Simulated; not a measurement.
# Mn2O6V2, PBE +U: a self-consistent calculation at fixed positions

Program: an electronic-structure code (development build), plane waves with its own PAW datasets. The cell is a known structure type with other elements put in, at an estimated volume. It was generated, and needn't be a real material.

## Input

Lengths are in Å, energies in eV and positions fractional. Keys for the starting density, mixing and convergence are left out.

```yaml
crystal:
  lattice:
    - [2.47948594, 4.2945932, 0.0]
    - [-2.47948594, 4.2945932, 0.0]
    - [0.0, -2.86306247, 4.68818532]
  atoms:
    - { symbol: Mn, position: [0.14183, 0.14183, 0.42549], spin: 4.5 }
    - { symbol: Mn, position: [0.85817, 0.85817, 0.57451], spin: -4.5 }
    - { symbol: O, position: [0.44695, 0.71405, 0.2295] }
    - { symbol: O, position: [0.0685, 0.44695, 0.2295] }
    - { symbol: O, position: [0.71405, 0.0685, 0.2295] }
    - { symbol: O, position: [0.55305, 0.28595, 0.7705] }
    - { symbol: O, position: [0.9315, 0.55305, 0.7705] }
    - { symbol: O, position: [0.28595, 0.9315, 0.7705] }
    - { symbol: V, position: [0.35471, 0.35471, 0.06413], spin: 2.0 }
    - { symbol: V, position: [0.64529, 0.64529, 0.93587], spin: -2.0 }
kpoints:
  mp_grid: { grid: [5, 5, 4], shift: [0.0, 0.0, 0.5] }
magnetization:
  spin_polarized: true
scf:
  occupations: { method: fermi_dirac }
hamiltonian:
  pseudopotentials: { kind: paw }
  xc: pbe
  hubbard:
    projectors: all-electron-ortho-atomic
    sites:
      - { species: Mn, l: d, u_eff: 4.04 }
      - { species: V, l: d, u_eff: 2.34 }
basis:
  ecutwfc: 420
```

## Result

- Free energy: -17025.2385 eV per cell, -1702.5238 eV per atom (its zero depends on the PAW datasets)
- Energy extrapolated to zero smearing: -17025.2368 eV per cell
- Valence electrons: 92
- k-points at the start of the run: 50
- Spin: collinear
- Total spin moment of the cell: about 0.0 μB

Electrons near each atom are the smooth valence density's integral over a sphere (radii in Å: Mn 1.40, O 0.95, V 1.40). The spheres may overlap, only waves up to 11 Å⁻¹ are summed, and the values aren't ionic charges. The spin moments are the program's own, from other spheres that don't overlap.

| Atom | Electrons | Spin moment, μB |
|---|---|---|
| Mn 1 | 14.41 | 4.01 |
| Mn 2 | 14.41 | -4.01 |
| O 3 | 5.82 | -0.01 |
| O 4 | 5.82 | 0.00 |
| O 5 | 5.82 | -0.01 |
| O 6 | 5.82 | 0.01 |
| O 7 | 5.82 | 0.00 |
| O 8 | 5.82 | 0.01 |
| V 9 | 13.85 | 0.71 |
| V 10 | 13.85 | -0.71 |

Long-wave Fourier components of the smooth valence density, as the integral over the cell of the density times exp(-iG·r), in electrons:

| h k l | d, Å | Re | Im |
|---|---|---|---|
| 0 0 1 | 4.688 | 0.90 | 0.00 |
| 0 1 0 | 4.107 | 0.26 | 0.00 |
| 1 0 0 | 4.107 | 0.26 | 0.00 |
| 1 1 -1 | 4.107 | 0.26 | 0.00 |
| 0 1 -1 | 3.665 | -12.0 | 0.00 |
| 1 0 -1 | 3.665 | -12.0 | 0.00 |
| 1 1 0 | 3.665 | -12.0 | 0.00 |
| 0 1 1 | 2.721 | -29.3 | 0.00 |
| 1 0 1 | 2.721 | -29.3 | 0.00 |
| 1 1 -2 | 2.721 | -29.3 | 0.00 |
| 1 2 -1 | 2.479 | 21.2 | 0.00 |
| 1 -1 0 | 2.479 | 21.2 | 0.00 |
| 2 1 -1 | 2.479 | 21.2 | 0.00 |
| 1 1 1 | 2.353 | -1.01 | 0.00 |

This state isn't known to be the ground state.
